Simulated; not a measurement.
# Au2Sb4La2Mn2Sr2Sn2, r2SCAN: a self-consistent calculation at fixed positions

Program: an electronic-structure code (development build), plane waves with its own PAW datasets. The cell is a stack of two films. It was generated, and needn't be a real material.

## Input

Lengths are in Å, energies in eV and positions fractional. Keys for the starting density, mixing and convergence are left out.

```yaml
crystal:
  lattice:
    - [4.528374, -0.009652, 0.01528]
    - [-0.009652, 4.509673, 0.061277]
    - [0.062787, 0.251793, 18.505868]
  atoms:
    - { symbol: Au, position: [0.222606, 0.786908, 0.333768] }
    - { symbol: Au, position: [0.72842, 0.293971, 0.33177] }
    - { symbol: Sb, position: [0.725823, 0.77978, 0.426016] }
    - { symbol: Sb, position: [0.222305, 0.276032, 0.242896] }
    - { symbol: La, position: [0.73836, 0.791661, 0.20492] }
    - { symbol: La, position: [0.228691, 0.289328, 0.463426] }
    - { symbol: Sb, position: [0.238734, 0.783468, 0.068075] }
    - { symbol: Sb, position: [0.734791, 0.279463, 0.067681] }
    - { symbol: Mn, position: [0.98345, 0.861018, 0.75838] }
    - { symbol: Mn, position: [0.503754, 0.354812, 0.757518] }
    - { symbol: Sr, position: [0.489141, 0.859292, 0.611958] }
    - { symbol: Sr, position: [0.987235, 0.364982, 0.903045] }
    - { symbol: Sn, position: [0.479024, 0.862105, 0.849314] }
    - { symbol: Sn, position: [0.981632, 0.367738, 0.664253] }
kpoints:
  mp_grid: { grid: [4, 4, 1], shift: [0.0, 0.0, 0.0] }
magnetization:
  spin_polarized: false
scf:
  occupations: { method: fermi_dirac }
  lower_state_search: "off"
hamiltonian:
  pseudopotentials: { kind: paw }
  xc: r2scan
basis:
  ecutwfc: 500
```

## Result

- Free energy: -91851.6086 eV per cell, -6560.8292 eV per atom (its zero depends on the PAW datasets)
- Energy extrapolated to zero smearing: -91851.3704 eV per cell
- Valence electrons: 198
- k-points at the start of the run: 10
- Spin: not polarised

Electrons near each atom are the smooth valence density's integral over a sphere (radii in Å: Au 1.40, Sb 1.40, La 1.40, Mn 1.40, Sr 1.40, Sn 1.40). The spheres may overlap, only waves up to 11 Å⁻¹ are summed, and the values aren't ionic charges.

| Atom | Electrons |
|---|---|
| Au 1 | 17.99 |
| Au 2 | 17.98 |
| Sb 3 | 13.26 |
| Sb 4 | 13.25 |
| La 5 | 8.22 |
| La 6 | 8.21 |
| Sb 7 | 13.02 |
| Sb 8 | 13.07 |
| Mn 9 | 14.10 |
| Mn 10 | 14.11 |
| Sr 11 | 8.04 |
| Sr 12 | 8.02 |
| Sn 13 | 12.34 |
| Sn 14 | 12.34 |

Long-wave Fourier components of the smooth valence density, as its integral over the cell times exp(-iG·r), in electrons:

| h k l | d, Å | Re | Im |
|---|---|---|---|
| 0 0 1 | 18.500 | -8.62 | -14.2 |
| 0 0 2 | 9.250 | -39.3 | 22.2 |
| 0 0 3 | 6.167 | 23.0 | -32.7 |
| 0 0 4 | 4.625 | -4.39 | -25.1 |
| 1 0 0 | 4.528 | 0.92 | 1.78 |
| 0 1 0 | 4.508 | -0.11 | 0.22 |
| 0 1 1 | 4.408 | 0.09 | -1.95 |
| 1 0 1 | 4.405 | -3.95 | -4.35 |
| 1 0 -1 | 4.391 | 1.68 | -1.70 |
| 0 1 -1 | 4.353 | 3.24 | -2.21 |
| 0 1 2 | 4.097 | -8.31 | 12.3 |
| 1 0 2 | 4.078 | -4.96 | -1.74 |
| 1 0 -2 | 4.056 | -0.14 | 11.9 |
| 0 1 -2 | 4.010 | 10.2 | 3.58 |

This state isn't known to be the ground state.
